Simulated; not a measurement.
# Pr2Sb4Al2, PBE: a self-consistent calculation at fixed positions

Program: an electronic-structure code (development build), plane waves with its own PAW datasets. The cell is a known structure type with other elements put in, then strained and with its atoms displaced. It was generated, and needn't be a real material.

## Input

Lengths are in Å, energies in eV and positions fractional. Keys for the starting density, mixing and convergence are left out.

```yaml
crystal:
  lattice:
    - [2.29588, 3.882664, -0.05955]
    - [-2.414693, 3.95126, -0.006975]
    - [-0.143303, -0.104689, 12.966594]
  atoms:
    - { symbol: Pr, position: [0.065534, 0.956345, 0.190916] }
    - { symbol: Pr, position: [0.084577, 0.975361, 0.797339] }
    - { symbol: Sb, position: [0.38711, 0.347842, 0.023291] }
    - { symbol: Sb, position: [0.739171, 0.57487, 0.017849] }
    - { symbol: Sb, position: [0.291547, 0.417842, 0.358458] }
    - { symbol: Sb, position: [0.675486, 0.680014, 0.650669] }
    - { symbol: Al, position: [0.339221, 0.274947, 0.581323] }
    - { symbol: Al, position: [0.738591, 0.629249, 0.4101] }
kpoints:
  mp_grid: { grid: [5, 5, 2], shift: [0.0, 0.5, 0.5] }
magnetization:
  spin_polarized: true
scf:
  occupations: { method: fermi_dirac }
hamiltonian:
  pseudopotentials: { kind: paw }
  xc: pbe
basis:
  ecutwfc: 420
```

## Result

- Free energy: -40880.4224 eV per cell, -5110.0528 eV per atom (its zero depends on the PAW datasets)
- Energy extrapolated to zero smearing: -40880.2171 eV per cell
- Valence electrons: 92
- k-points at the start of the run: 25
- Spin: collinear
- Total spin moment of the cell: about 5.5 μB

Electrons near each atom are the smooth valence density's integral over a sphere (radii in Å: Pr 1.40, Sb 1.40, Al 1.40). The spheres may overlap, only waves up to 11 Å⁻¹ are summed, and the values aren't ionic charges. The spin moments are the program's own, from other spheres that don't overlap.

| Atom | Electrons | Spin moment, μB |
|---|---|---|
| Pr 1 | 10.45 | 2.36 |
| Pr 2 | 10.41 | 2.47 |
| Sb 3 | 13.55 | -0.01 |
| Sb 4 | 13.54 | -0.01 |
| Sb 5 | 13.33 | 0.00 |
| Sb 6 | 13.23 | 0.00 |
| Al 7 | 1.90 | 0.03 |
| Al 8 | 2.08 | 0.01 |

Long-wave Fourier components of the smooth valence density, as its integral over the cell times exp(-iG·r), in electrons:

| h k l | d, Å | Re | Im |
|---|---|---|---|
| 0 0 1 | 12.963 | 14.5 | -3.07 |
| 0 0 2 | 6.481 | 4.06 | -7.49 |
| 0 0 3 | 4.321 | 28.1 | -12.0 |
| 0 1 0 | 4.090 | -16.0 | 3.66 |
| 1 0 0 | 3.982 | -3.57 | -3.94 |
| 1 1 0 | 3.915 | -1.52 | -1.19 |
| 0 1 1 | 3.912 | -12.4 | 1.36 |
| 0 1 -1 | 3.888 | 9.44 | -11.0 |
| 1 0 -1 | 3.837 | 14.4 | 3.34 |
| 1 0 1 | 3.778 | -12.9 | 1.31 |
| 1 1 -1 | 3.766 | -9.80 | 0.92 |
| 1 1 1 | 3.731 | 22.0 | -4.75 |
| 0 1 2 | 3.475 | -10.2 | -9.58 |
| 0 1 -2 | 3.442 | -32.8 | -5.67 |

This state isn't known to be the ground state. An open f shell has many self-consistent states, and a run often ends in a higher one.
